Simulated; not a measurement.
# Mn6Ge6ZrGa, r2SCAN: a self-consistent calculation at fixed positions

Program: an electronic-structure code (development build), plane waves with its own PAW datasets. The cell is a crystal's, with a point defect. It was generated, and needn't be a real material.

## Input

Lengths are in Å, energies in eV and positions fractional. Keys for the starting density, mixing and convergence are left out.

```yaml
crystal:
  lattice:
    - [2.626666, 4.727408, -0.06414]
    - [-2.642971, 4.736821, 0.093966]
    - [-0.249182, 0.02714, 8.561366]
  atoms:
    - { symbol: Mn, position: [0.489975, 0.499745, 0.251711] }
    - { symbol: Mn, position: [0.488211, 0.010173, 0.25698] }
    - { symbol: Mn, position: [0.987244, 0.503432, 0.248828] }
    - { symbol: Mn, position: [0.003235, 0.489317, 0.754194] }
    - { symbol: Mn, position: [0.4965, 0.007547, 0.744707] }
    - { symbol: Mn, position: [0.501434, 0.494712, 0.74627] }
    - { symbol: Ge, position: [0.332648, 0.34255, 0.500269] }
    - { symbol: Ge, position: [0.663911, 0.66496, 0.504169] }
    - { symbol: Zr, position: [0.005043, 0.004066, 0.503589] }
    - { symbol: Ge, position: [0.998559, 0.00366, 0.165882] }
    - { symbol: Ge, position: [0.006645, 0.99271, 0.835105] }
    - { symbol: Ge, position: [0.32672, 0.338104, 0.998957] }
    - { symbol: Ge, position: [0.668019, 0.662877, 0.999368] }
    - { symbol: Ga, position: [0.211865, 0.057486, 0.993497] }
kpoints:
  mp_grid: { grid: [4, 4, 2], shift: [0.0, 0.5, 0.5] }
magnetization:
  spin_polarized: false
scf:
  occupations: { method: fermi_dirac, width: 0.0461 }
  lower_state_search: "off"
hamiltonian:
  pseudopotentials: { kind: paw }
  xc: r2scan
basis:
  ecutwfc: 500
```

## Result

- Free energy: -57214.0536 eV per cell, -4086.7181 eV per atom (its zero depends on the PAW datasets)
- Energy extrapolated to zero smearing: -57213.9357 eV per cell
- Valence electrons: 199
- k-points at the start of the run: 16
- Spin: not polarised

Electrons near each atom are the smooth valence density's integral over a sphere (radii in Å: Mn 1.40, Ge 1.40, Zr 1.40, Ga 1.40). The spheres may overlap, only waves up to 11 Å⁻¹ are summed, and the values aren't ionic charges.

| Atom | Electrons |
|---|---|
| Mn 1 | 14.53 |
| Mn 2 | 14.59 |
| Mn 3 | 14.55 |
| Mn 4 | 14.61 |
| Mn 5 | 14.62 |
| Mn 6 | 14.55 |
| Ge 7 | 13.11 |
| Ge 8 | 13.09 |
| Zr 9 | 9.78 |
| Ge 10 | 13.35 |
| Ge 11 | 13.57 |
| Ge 12 | 13.61 |
| Ge 13 | 13.17 |
| Ga 14 | 14.23 |

Long-wave Fourier components of the smooth valence density, as its integral over the cell times exp(-iG·r), in electrons:

| h k l | d, Å | Re | Im |
|---|---|---|---|
| 0 0 1 | 8.550 | 13.8 | 1.22 |
| 1 1 0 | 4.732 | -17.4 | -11.6 |
| 0 1 0 | 4.606 | -7.93 | -5.92 |
| 1 0 0 | 4.593 | -13.9 | -12.7 |
| 0 0 2 | 4.275 | -20.9 | 0.59 |
| 1 1 1 | 4.151 | 1.97 | -10.5 |
| 0 1 1 | 4.151 | 13.1 | -3.22 |
| 1 0 -1 | 4.131 | 7.97 | -10.2 |
| 1 1 -1 | 4.129 | 1.18 | -10.2 |
| 1 0 1 | 3.967 | 8.81 | -10.0 |
| 0 1 -1 | 3.965 | 11.9 | -3.90 |
| 0 1 2 | 3.222 | 6.17 | -0.48 |
| 1 0 -2 | 3.208 | -1.13 | -9.12 |
| 1 1 2 | 3.182 | -2.21 | -10.7 |

This state isn't known to be the ground state.
